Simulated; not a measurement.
# Au2Lu2, PBE: a self-consistent calculation at fixed positions

Program: an electronic-structure code (development build), plane waves with its own PAW datasets. The cell is disordered. It was generated, and needn't be a real material.

## Input

Lengths are in Å, energies in eV and positions fractional. Keys for the starting density, mixing and convergence are left out.

```yaml
crystal:
  lattice:
    - [5.680123, 0.985594, 0.020907]
    - [0.069, 3.959842, 0.277836]
    - [-0.430387, 0.680136, 3.996354]
  atoms:
    - { symbol: Au, position: [0.796073, 0.77557, 0.565084] }
    - { symbol: Au, position: [0.10836, 0.275928, 0.887737] }
    - { symbol: Lu, position: [0.632156, 0.230627, 0.957607] }
    - { symbol: Lu, position: [0.283818, 0.638599, 0.331795] }
kpoints:
  mp_grid: { grid: [3, 5, 5], shift: [0.0, 0.5, 0.5] }
magnetization:
  spin_polarized: false
scf:
  occupations: { method: fermi_dirac, width: 0.087 }
  lower_state_search: "off"
hamiltonian:
  pseudopotentials: { kind: paw }
  xc: pbe
basis:
  ecutwfc: 420
```

## Result

- Free energy: -55764.3509 eV per cell, -13941.0877 eV per atom (its zero depends on the PAW datasets)
- Energy extrapolated to zero smearing: -55764.3220 eV per cell
- Valence electrons: 88
- k-points at the start of the run: 38
- Spin: not polarised

Electrons near each atom are the smooth valence density's integral over a sphere (radii in Å: Au 1.40, Lu 1.40). The spheres may overlap, only waves up to 11 Å⁻¹ are summed, and the values aren't ionic charges.

| Atom | Electrons |
|---|---|
| Au 1 | 18.11 |
| Au 2 | 18.16 |
| Lu 3 | 23.07 |
| Lu 4 | 22.99 |

Long-wave Fourier components of the smooth valence density, as its integral over the cell times exp(-iG·r), in electrons:

| h k l | d, Å | Re | Im |
|---|---|---|---|
| 1 0 0 | 5.621 | -2.03 | 0.14 |
| 0 0 1 | 3.935 | 7.06 | 2.91 |
| 0 1 0 | 3.774 | -10.0 | -4.41 |
| 1 1 0 | 3.493 | 6.78 | 19.8 |
| 1 0 -1 | 3.424 | 13.1 | -3.87 |
| 0 1 1 | 3.148 | 23.7 | -33.7 |
| 1 0 1 | 3.054 | -23.3 | 11.8 |
| 1 -1 0 | 2.866 | -7.18 | 11.8 |
| 1 1 1 | 2.844 | 12.4 | -20.9 |
| 2 0 0 | 2.810 | -23.5 | -14.4 |
| 1 -1 -1 | 2.659 | -21.2 | -19.5 |
| 2 1 0 | 2.523 | -27.4 | -22.9 |
| 0 1 -1 | 2.435 | -12.2 | -43.9 |
| 2 0 -1 | 2.430 | 0.80 | -38.5 |

This state isn't known to be the ground state.
